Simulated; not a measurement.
# ClBi2O4Ho, a composed functional: a self-consistent calculation at fixed positions

Program: an electronic-structure code (development build), plane waves with its own PAW datasets. The cell is a known structure type with other elements put in, at an estimated volume. It was generated, and needn't be a real material.

## Input

Lengths are in Å, energies in eV and positions fractional. Keys for the starting density, mixing and convergence are left out.

```yaml
crystal:
  lattice:
    - [3.88207, 0.0, 0.0]
    - [0.0, 3.88207, 0.0]
    - [0.0, 0.0, 8.983202]
  atoms:
    - { symbol: Cl, position: [0.0, 0.0, 0.5] }
    - { symbol: Bi, position: [0.5, 0.5, 0.7194] }
    - { symbol: Bi, position: [0.5, 0.5, 0.2806] }
    - { symbol: O, position: [0.5, 0.0, 0.847] }
    - { symbol: O, position: [0.0, 0.5, 0.847] }
    - { symbol: O, position: [0.5, 0.0, 0.153] }
    - { symbol: O, position: [0.0, 0.5, 0.153] }
    - { symbol: Ho, position: [0.0, 0.0, 0.0] }
kpoints:
  mp_grid: { grid: [5, 5, 2], shift: [0.0, 0.0, 0.0] }
magnetization:
  spin_polarized: false
scf:
  occupations: { method: cold, width: 0.0497 }
  lower_state_search: "off"
hamiltonian:
  pseudopotentials: { kind: paw }
  xc: { exchange: rpw86, correlation: lyp }
basis:
  ecutwfc: 420
```

## Result

- Free energy: -39704.2579 eV per cell, -4963.0322 eV per atom (its zero depends on the PAW datasets)
- Energy extrapolated to zero smearing: -39704.2581 eV per cell
- Valence electrons: 82
- k-points at the start of the run: 12
- Spin: not polarised

Electrons near each atom are the smooth valence density's integral over a sphere (radii in Å: Cl 1.28, Bi 1.40, O 0.95, Ho 1.40). The spheres may overlap, only waves up to 11 Å⁻¹ are summed, and the values aren't ionic charges.

| Atom | Electrons |
|---|---|
| Cl 1 | 6.21 |
| Bi 2 | 12.69 |
| Bi 3 | 12.69 |
| O 4 | 5.70 |
| O 5 | 5.70 |
| O 6 | 5.70 |
| O 7 | 5.70 |
| Ho 8 | 18.94 |

Long-wave Fourier components of the smooth valence density, as its integral over the cell times exp(-iG·r), in electrons:

| h k l | d, Å | Re | Im |
|---|---|---|---|
| 0 0 1 | 8.983 | 21.3 | 0.00 |
| 0 0 2 | 4.492 | -5.36 | 0.00 |
| 0 1 0 | 3.882 | 0.96 | 0.00 |
| 1 0 0 | 3.882 | 0.96 | 0.00 |
| 0 1 1 | 3.564 | 14.3 | 0.00 |
| 0 1 -1 | 3.564 | 14.3 | 0.00 |
| 1 0 1 | 3.564 | 14.3 | 0.00 |
| 1 0 -1 | 3.564 | 14.3 | 0.00 |
| 0 0 3 | 2.994 | 0.99 | 0.00 |
| 0 1 2 | 2.937 | 30.9 | 0.00 |
| 0 1 -2 | 2.937 | 30.9 | 0.00 |
| 1 0 2 | 2.937 | 30.9 | 0.00 |
| 1 0 -2 | 2.937 | 30.9 | 0.00 |
| 1 1 0 | 2.745 | 12.9 | 0.00 |

A later search on this cell and these settings reached a state 2.5 meV per atom lower, so the state above isn't the ground state.
